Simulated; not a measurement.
# Nb2Rh6, PBE: a self-consistent calculation at fixed positions

Program: an electronic-structure code (development build), plane waves with its own PAW datasets. The cell is disordered. It was generated, and needn't be a real material.

## Input

Lengths are in Å, energies in eV and positions fractional. Keys for the starting density, mixing and convergence are left out.

```yaml
crystal:
  lattice:
    - [4.911433, -0.119248, -0.581366]
    - [-1.060068, 5.327805, -1.078695]
    - [0.8156, -0.775494, 5.120131]
  atoms:
    - { symbol: Nb, position: [0.823818, 0.292358, 0.541857] }
    - { symbol: Nb, position: [0.213393, 0.191677, 0.813236] }
    - { symbol: Rh, position: [0.413971, 0.901458, 0.364378] }
    - { symbol: Rh, position: [0.409236, 0.389756, 0.32171] }
    - { symbol: Rh, position: [0.012828, 0.945308, 0.127344] }
    - { symbol: Rh, position: [0.605295, 0.595104, 0.966451] }
    - { symbol: Rh, position: [0.649505, 0.995952, 0.840043] }
    - { symbol: Rh, position: [0.936563, 0.740866, 0.478293] }
kpoints:
  mp_grid: { grid: [4, 4, 4], shift: [0.5, 0.5, 0.0] }
magnetization:
  spin_polarized: false
scf:
  occupations: { method: fermi_dirac }
  lower_state_search: "off"
hamiltonian:
  pseudopotentials: { kind: paw }
  xc: pbe
basis:
  ecutwfc: 420
```

## Result

- Free energy: -47519.7281 eV per cell, -5939.9660 eV per atom (its zero depends on the PAW datasets)
- Energy extrapolated to zero smearing: -47519.5792 eV per cell
- Valence electrons: 128
- k-points at the start of the run: 32
- Spin: not polarised

Electrons near each atom are the smooth valence density's integral over a sphere (radii in Å: Nb 1.40, Rh 1.40). The spheres may overlap, only waves up to 11 Å⁻¹ are summed, and the values aren't ionic charges.

| Atom | Electrons |
|---|---|
| Nb 1 | 11.53 |
| Nb 2 | 11.59 |
| Rh 3 | 16.60 |
| Rh 4 | 16.28 |
| Rh 5 | 16.63 |
| Rh 6 | 16.56 |
| Rh 7 | 16.50 |
| Rh 8 | 16.48 |

Long-wave Fourier components of the smooth valence density, as its integral over the cell times exp(-iG·r), in electrons:

| h k l | d, Å | Re | Im |
|---|---|---|---|
| 0 1 0 | 5.070 | 16.7 | 7.49 |
| 0 0 1 | 4.884 | -3.95 | -8.76 |
| 1 0 0 | 4.855 | -9.68 | 8.70 |
| 0 1 -1 | 4.400 | -4.76 | -2.29 |
| 1 -1 0 | 3.890 | 21.4 | -7.71 |
| 1 -1 1 | 3.509 | 11.6 | 2.16 |
| 1 0 -1 | 3.493 | 7.80 | 2.92 |
| 1 0 1 | 3.396 | -21.7 | 5.47 |
| 1 1 0 | 3.218 | 0.96 | 2.78 |
| 1 1 -1 | 3.058 | 1.23 | 7.05 |
| 0 1 1 | 3.015 | 13.6 | 3.35 |
| 1 -1 -1 | 2.724 | 30.6 | 15.5 |
| 0 2 -1 | 2.680 | -0.37 | -13.2 |
| 0 1 -2 | 2.597 | -9.67 | 15.0 |

This state isn't known to be the ground state.
